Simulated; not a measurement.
# BeCo, HSE06: a self-consistent calculation at fixed positions

Program: an electronic-structure code (development build), plane waves with its own PAW datasets. The cell matches entry 9008806 of the Crystallography Open Database, at 0.980 times its volume per atom.

## Input

Lengths are in Å, energies in eV and positions fractional. Keys for the starting density, mixing and convergence are left out.

```yaml
crystal:
  lattice:
    - [2.588186, 0.0, 0.0]
    - [0.0, 2.588186, 0.0]
    - [0.0, 0.0, 2.588186]
  atoms:
    - { symbol: Be, position: [0.0, 0.0, 0.0] }
    - { symbol: Co, position: [0.5, 0.5, 0.5] }
kpoints:
  mp_grid: { grid: [5, 5, 5], shift: [0, 0, 0] }
magnetization:
  spin_polarized: false
scf:
  occupations: { method: fermi_dirac }
hamiltonian:
  pseudopotentials: { kind: paw }
  xc: hse06
basis:
  ecutwfc: 420
```

## Result

The hybrid ran on the mesh above. Its free energy and density were then corrected to a 7×7×7 mesh, by adding the change that a PBE run showed between the two meshes.

- Free energy: -5217.0217 eV per cell, -2608.5109 eV per atom (its zero depends on the PAW datasets)
- Valence electrons: 19
- k-points at the start of the run: 10
- Spin: not polarised

Electrons near each atom are the smooth valence density's integral over a sphere (radii in Å: Be 1.31, Co 1.39). The spheres may overlap, only waves up to 11 Å⁻¹ are summed, and the values aren't ionic charges.

| Atom | Electrons |
|---|---|
| Be 1 | 2.63 |
| Co 2 | 17.26 |

Long-wave Fourier components of the smooth valence density, as its integral over the cell times exp(-iG·r), in electrons:

| h k l | d, Å | Re | Im |
|---|---|---|---|
| 0 0 1 | 2.588 | -11.2 | 0.00 |
| 0 1 0 | 2.588 | -11.2 | 0.00 |
| 1 0 0 | 2.588 | -11.2 | 0.00 |
| 0 1 1 | 1.830 | 8.78 | 0.00 |
| 0 1 -1 | 1.830 | 8.78 | 0.00 |
| 1 0 1 | 1.830 | 8.78 | 0.00 |
| 1 0 -1 | 1.830 | 8.78 | 0.00 |
| 1 1 0 | 1.830 | 8.78 | 0.00 |
| 1 -1 0 | 1.830 | 8.78 | 0.00 |
| 1 1 1 | 1.494 | -7.14 | 0.00 |
| 1 1 -1 | 1.494 | -7.14 | 0.00 |
| 1 -1 1 | 1.494 | -7.14 | 0.00 |
| 1 -1 -1 | 1.494 | -7.14 | 0.00 |
| 0 0 2 | 1.294 | 5.66 | 0.00 |

This state isn't known to be the ground state.
